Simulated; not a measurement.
# As4La2Ni4, PBE: a self-consistent calculation at fixed positions

Program: an electronic-structure code (development build), plane waves with its own PAW datasets. The cell is a slab in vacuum. It was generated, and needn't be a real material.

## Input

Lengths are in Å, energies in eV and positions fractional. Keys for the starting density, mixing and convergence are left out.

```yaml
crystal:
  lattice:
    - [3.880828, 0.0, 0.0]
    - [-0.06654, -4.263679, 0.0]
    - [0.0, 0.0, 19.612078]
  atoms:
    - { symbol: As, position: [0.262017, 0.771716, 0.348813] }
    - { symbol: As, position: [0.772818, 0.24238, 0.349809] }
    - { symbol: As, position: [0.254784, 0.248292, 0.030697] }
    - { symbol: As, position: [0.817424, 0.702836, 0.158332] }
    - { symbol: La, position: [0.259141, 0.304911, 0.203497] }
    - { symbol: La, position: [0.794152, 0.735594, 0.48609] }
    - { symbol: Ni, position: [0.246514, 0.662657, 0.085035] }
    - { symbol: Ni, position: [0.751048, 0.279524, 0.085758] }
    - { symbol: Ni, position: [0.260675, 0.250049, 0.399056] }
    - { symbol: Ni, position: [0.757988, 0.751563, 0.272019] }
kpoints:
  mp_grid: { grid: [5, 4, 1], shift: [0.5, 0.0, 0.0] }
magnetization:
  spin_polarized: false
scf:
  occupations: { method: fermi_dirac }
  lower_state_search: "off"
hamiltonian:
  pseudopotentials: { kind: paw }
  xc: pbe
basis:
  ecutwfc: 420
```

## Result

- Free energy: -55285.2682 eV per cell, -5528.5268 eV per atom (its zero depends on the PAW datasets)
- Energy extrapolated to zero smearing: -55285.1212 eV per cell
- Valence electrons: 154
- k-points at the start of the run: 11
- Spin: not polarised

Electrons near each atom are the smooth valence density's integral over a sphere (radii in Å: As 1.40, La 1.40, Ni 1.38). The spheres may overlap, only waves up to 11 Å⁻¹ are summed, and the values aren't ionic charges.

| Atom | Electrons |
|---|---|
| As 1 | 14.30 |
| As 2 | 14.49 |
| As 3 | 14.52 |
| As 4 | 14.66 |
| La 5 | 8.43 |
| La 6 | 8.13 |
| Ni 7 | 18.15 |
| Ni 8 | 18.07 |
| Ni 9 | 18.28 |
| Ni 10 | 17.91 |

Long-wave Fourier components of the smooth valence density, as its integral over the cell times exp(-iG·r), in electrons:

| h k l | d, Å | Re | Im |
|---|---|---|---|
| 0 0 1 | 19.612 | 11.7 | -97.1 |
| 0 0 2 | 9.806 | 4.91 | -4.14 |
| 0 0 3 | 6.537 | 19.9 | -48.6 |
| 0 0 4 | 4.903 | -26.9 | -31.4 |
| 0 1 0 | 4.264 | -14.8 | -2.56 |
| 0 1 1 | 4.166 | -5.26 | 4.33 |
| 0 1 -1 | 4.166 | -19.8 | -13.1 |
| 0 0 5 | 3.922 | -12.0 | -2.96 |
| 0 1 2 | 3.910 | 7.07 | -9.66 |
| 0 1 -2 | 3.910 | -13.6 | -40.8 |
| 1 0 0 | 3.880 | 6.59 | -1.56 |
| 1 0 1 | 3.807 | 8.92 | -7.03 |
| 1 0 -1 | 3.807 | -6.33 | 2.47 |
| 1 0 2 | 3.608 | 9.76 | -27.8 |

This state isn't known to be the ground state.
